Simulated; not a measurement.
# Cr2N2, r2SCANh: a self-consistent calculation at fixed positions

Program: an electronic-structure code (development build), plane waves with its own PAW datasets. The cell is a known structure type with other elements put in, at an estimated volume. It was generated, and needn't be a real material.

## Input

Lengths are in Å, energies in eV and positions fractional. Keys for the starting density, mixing and convergence are left out.

```yaml
crystal:
  lattice:
    - [2.982645, 0.0, 0.0]
    - [-1.491323, 2.583048, 0.0]
    - [0.0, 0.0, 4.776069]
  atoms:
    - { symbol: Cr, position: [0.66667, 0.33333, 0.0] }
    - { symbol: Cr, position: [0.33334, 0.66667, 0.5] }
    - { symbol: "N", position: [0.66667, 0.33333, 0.382] }
    - { symbol: "N", position: [0.33334, 0.66667, 0.882] }
kpoints:
  mp_grid: { grid: [4, 4, 2], shift: [0, 0, 0] }
magnetization:
  spin_polarized: false
scf:
  occupations: { method: gaussian, width: 0.0846 }
hamiltonian:
  pseudopotentials: { kind: paw }
  xc: r2scanh
basis:
  ecutwfc: 500
```

## Result

The hybrid ran on the mesh above. Its free energy and density were then corrected to a 7×7×4 mesh, by adding the change that an r2SCAN run showed between the two meshes.

- Free energy: -7532.6696 eV per cell, -1883.1674 eV per atom (its zero depends on the PAW datasets)
- Valence electrons: 38
- k-points at the start of the run: 8
- Spin: not polarised

Electrons near each atom are the smooth valence density's integral over a sphere (radii in Å: Cr 1.40, N 1.02). The spheres may overlap, only waves up to 11 Å⁻¹ are summed, and the values aren't ionic charges.

| Atom | Electrons |
|---|---|
| Cr 1 | 15.14 |
| Cr 2 | 15.14 |
| N 3 | 5.36 |
| N 4 | 5.36 |

Long-wave Fourier components of the smooth valence density, as the integral over the cell of the density times exp(-iG·r), in electrons:

| h k l | d, Å | Re | Im |
|---|---|---|---|
| 0 1 0 | 2.583 | -11.4 | 0.00 |
| 1 0 0 | 2.583 | -11.4 | 0.00 |
| 1 -1 0 | 2.583 | -11.4 | 0.00 |
| 0 0 2 | 2.388 | 16.3 | 5.50 |
| 0 1 1 | 2.272 | -3.04 | -9.73 |
| 0 1 -1 | 2.272 | 3.04 | -9.73 |
| 1 0 1 | 2.272 | 3.04 | 9.73 |
| 1 0 -1 | 2.272 | -3.04 | 9.73 |
| 1 -1 1 | 2.272 | -3.04 | -9.73 |
| 1 -1 -1 | 2.272 | 3.04 | -9.73 |
| 0 1 2 | 1.754 | -5.81 | -1.57 |
| 0 1 -2 | 1.754 | -5.81 | 1.57 |
| 1 0 2 | 1.754 | -5.81 | -1.57 |
| 1 0 -2 | 1.754 | -5.81 | 1.57 |

This state isn't known to be the ground state. Spin polarisation was switched off, and a magnetic state may lie much lower.
